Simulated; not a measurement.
# Yb2Cs2Si2, a composed functional: a self-consistent calculation at fixed positions

Program: an electronic-structure code (development build), plane waves with its own PAW datasets. The cell is a known structure type with other elements put in, at an estimated volume. It was generated, and needn't be a real material.

## Input

Lengths are in Å, energies in eV and positions fractional. Keys for the starting density, mixing and convergence are left out.

```yaml
crystal:
  lattice:
    - [2.426218, 4.202327, 0.0]
    - [-2.426218, 4.202327, 0.0]
    - [0.0, 0.0, 8.400705]
  atoms:
    - { symbol: Yb, position: [0.0, 0.0, 0.0] }
    - { symbol: Yb, position: [0.0, 0.0, 0.5] }
    - { symbol: Cs, position: [0.3333, 0.3334, 0.25] }
    - { symbol: Cs, position: [0.6666, 0.6667, 0.75] }
    - { symbol: Si, position: [0.3333, 0.3334, 0.75] }
    - { symbol: Si, position: [0.6666, 0.6667, 0.25] }
kpoints:
  mp_grid: { grid: [4, 4, 2], shift: [0.0, 0.0, 0.5] }
magnetization:
  spin_polarized: false
scf:
  occupations: { method: fermi_dirac }
  lower_state_search: "off"
hamiltonian:
  pseudopotentials: { kind: paw }
  xc: { exchange: { rpbe: 0.51, pbe: 0.49 }, correlation: pbe }
basis:
  ecutwfc: 420
```

## Result

- Free energy: -40223.1299 eV per cell, -6703.8550 eV per atom (its zero depends on the PAW datasets)
- Energy extrapolated to zero smearing: -40223.0353 eV per cell
- Valence electrons: 74
- k-points at the start of the run: 7
- Spin: not polarised

Electrons near each atom are the smooth valence density's integral over a sphere (radii in Å: Yb 1.40, Cs 1.40, Si 1.40). The spheres may overlap, only waves up to 11 Å⁻¹ are summed, and the values aren't ionic charges.

| Atom | Electrons |
|---|---|
| Yb 1 | 21.97 |
| Yb 2 | 21.97 |
| Cs 3 | 6.88 |
| Cs 4 | 6.88 |
| Si 5 | 3.18 |
| Si 6 | 3.18 |

Long-wave Fourier components of the smooth valence density, as its integral over the cell times exp(-iG·r), in electrons:

| h k l | d, Å | Re | Im |
|---|---|---|---|
| 0 1 0 | 4.202 | 31.4 | 0.00 |
| 1 0 0 | 4.202 | 31.4 | 0.00 |
| 1 1 0 | 4.202 | 31.4 | 0.00 |
| 0 0 2 | 4.200 | 24.0 | 0.00 |
| 0 1 1 | 3.758 | -4.19 | 0.00 |
| 0 1 -1 | 3.758 | 4.19 | 0.00 |
| 1 0 1 | 3.758 | -4.19 | 0.00 |
| 1 0 -1 | 3.758 | 4.19 | 0.00 |
| 1 1 1 | 3.758 | 4.19 | 0.00 |
| 1 1 -1 | 3.758 | -4.19 | 0.00 |
| 0 1 2 | 2.971 | 36.5 | 0.00 |
| 0 1 -2 | 2.971 | 36.5 | 0.00 |
| 1 0 2 | 2.971 | 36.5 | 0.00 |
| 1 0 -2 | 2.971 | 36.5 | 0.00 |

This state isn't known to be the ground state.
